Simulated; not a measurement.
# F4Pd2Sr2, r2SCAN: a self-consistent calculation at fixed positions

Program: an electronic-structure code (development build), plane waves with its own PAW datasets. The cell is a known structure type with other elements put in, at an estimated volume. It was generated, and needn't be a real material.

## Input

Lengths are in Å, energies in eV and positions fractional. Keys for the starting density, mixing and convergence are left out.

```yaml
crystal:
  lattice:
    - [3.746098, 0.0, 0.0]
    - [1.873049, -8.557191, 0.0]
    - [0.0, 0.0, -4.073305]
  atoms:
    - { symbol: F, position: [0.942, 0.116, 0.75] }
    - { symbol: F, position: [0.058, 0.884, 0.25] }
    - { symbol: F, position: [0.181, 0.638, 0.75] }
    - { symbol: F, position: [0.819, 0.362, 0.25] }
    - { symbol: Pd, position: [0.062, 0.876, 0.75] }
    - { symbol: Pd, position: [0.938, 0.124, 0.25] }
    - { symbol: Sr, position: [0.32, 0.36, 0.75] }
    - { symbol: Sr, position: [0.68, 0.64, 0.25] }
kpoints:
  mp_grid: { grid: [5, 2, 5], shift: [0.0, 0.5, 0.0] }
magnetization:
  spin_polarized: false
scf:
  occupations: { method: fermi_dirac }
  lower_state_search: "off"
hamiltonian:
  pseudopotentials: { kind: paw }
  xc: r2scan
basis:
  ecutwfc: 500
```

## Result

- Free energy: -24321.4624 eV per cell, -3040.1828 eV per atom (its zero depends on the PAW datasets)
- Energy extrapolated to zero smearing: -24321.3871 eV per cell
- Valence electrons: 84
- k-points at the start of the run: 15
- Spin: not polarised

Electrons near each atom are the smooth valence density's integral over a sphere (radii in Å: F 0.96, Pd 1.40, Sr 1.40). The spheres may overlap, only waves up to 11 Å⁻¹ are summed, and the values aren't ionic charges.

| Atom | Electrons |
|---|---|
| F 1 | 6.81 |
| F 2 | 6.81 |
| F 3 | 6.76 |
| F 4 | 6.76 |
| Pd 5 | 17.59 |
| Pd 6 | 17.59 |
| Sr 7 | 8.07 |
| Sr 8 | 8.07 |

Long-wave Fourier components of the smooth valence density, as its integral over the cell times exp(-iG·r), in electrons:

| h k l | d, Å | Re | Im |
|---|---|---|---|
| 0 1 0 | 8.557 | 14.4 | 0.00 |
| 0 2 0 | 4.279 | -2.66 | 0.00 |
| 0 1 1 | 3.678 | -11.3 | 0.00 |
| 0 1 -1 | 3.678 | 11.3 | 0.00 |
| 1 0 0 | 3.659 | 35.7 | 0.00 |
| 1 1 0 | 3.659 | 35.7 | 0.00 |
| 1 2 0 | 3.131 | 13.0 | 0.00 |
| 1 -1 0 | 3.131 | 13.0 | 0.00 |
| 0 2 1 | 2.950 | -10.8 | 0.00 |
| 0 2 -1 | 2.950 | 10.8 | 0.00 |
| 0 3 0 | 2.852 | -5.34 | 0.00 |
| 1 0 1 | 2.722 | 21.3 | 0.00 |
| 1 0 -1 | 2.722 | -21.3 | 0.00 |
| 1 1 1 | 2.722 | -21.3 | 0.00 |

This state isn't known to be the ground state.
